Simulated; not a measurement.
# ZnAgCl3, r2SCANh: a self-consistent calculation at fixed positions

Program: an electronic-structure code (development build), plane waves with its own PAW datasets. The cell is a known structure type with other elements put in, at an estimated volume. It was generated, and needn't be a real material.

## Input

Lengths are in Å, energies in eV and positions fractional. Keys for the starting density, mixing and convergence are left out.

```yaml
crystal:
  lattice:
    - [4.694658, 0.0, 0.0]
    - [0.0, 4.694658, 0.0]
    - [0.0, 0.0, 4.694658]
  atoms:
    - { symbol: Zn, position: [0.5, 0.5, 0.5] }
    - { symbol: Ag, position: [0.0, 0.0, 0.0] }
    - { symbol: Cl, position: [0.5, 0.5, 0.0] }
    - { symbol: Cl, position: [0.0, 0.5, 0.5] }
    - { symbol: Cl, position: [0.5, 0.0, 0.5] }
kpoints:
  mp_grid: { grid: [2, 2, 2], shift: [0, 0, 0] }
magnetization:
  spin_polarized: false
scf:
  occupations: { method: methfessel_paxton, width: 0.028 }
hamiltonian:
  pseudopotentials: { kind: paw }
  xc: r2scanh
basis:
  ecutwfc: 500
```

## Result

The hybrid ran on the mesh above. Its free energy and density were then corrected to a 4×4×4 mesh, by adding the change that an r2SCAN run showed between the two meshes.

- Free energy: -14183.2954 eV per cell, -2836.6591 eV per atom (its zero depends on the PAW datasets)
- Valence electrons: 52
- k-points at the start of the run: 4
- Spin: not polarised

Electrons near each atom are the smooth valence density's integral over a sphere (radii in Å: Zn 1.40, Ag 1.40, Cl 1.28). The spheres may overlap, only waves up to 11 Å⁻¹ are summed, and the values aren't ionic charges.

| Atom | Electrons |
|---|---|
| Zn 1 | 11.44 |
| Ag 2 | 17.63 |
| Cl 3 | 6.32 |
| Cl 4 | 6.32 |
| Cl 5 | 6.32 |

Long-wave Fourier components of the smooth valence density, as its integral over the cell times exp(-iG·r), in electrons:

| h k l | d, Å | Re | Im |
|---|---|---|---|
| 0 0 1 | 4.695 | 0.44 | 0.00 |
| 0 1 0 | 4.695 | 0.44 | 0.00 |
| 1 0 0 | 4.695 | 0.44 | 0.00 |
| 0 1 1 | 3.320 | 18.2 | 0.00 |
| 0 1 -1 | 3.320 | 18.2 | 0.00 |
| 1 0 1 | 3.320 | 18.2 | 0.00 |
| 1 0 -1 | 3.320 | 18.2 | 0.00 |
| 1 1 0 | 3.320 | 18.2 | 0.00 |
| 1 -1 0 | 3.320 | 18.2 | 0.00 |
| 1 1 1 | 2.711 | 12.8 | 0.00 |
| 1 1 -1 | 2.711 | 12.8 | 0.00 |
| 1 -1 1 | 2.711 | 12.8 | 0.00 |
| 1 -1 -1 | 2.711 | 12.8 | 0.00 |
| 0 0 2 | 2.347 | 24.3 | 0.00 |

This state isn't known to be the ground state.
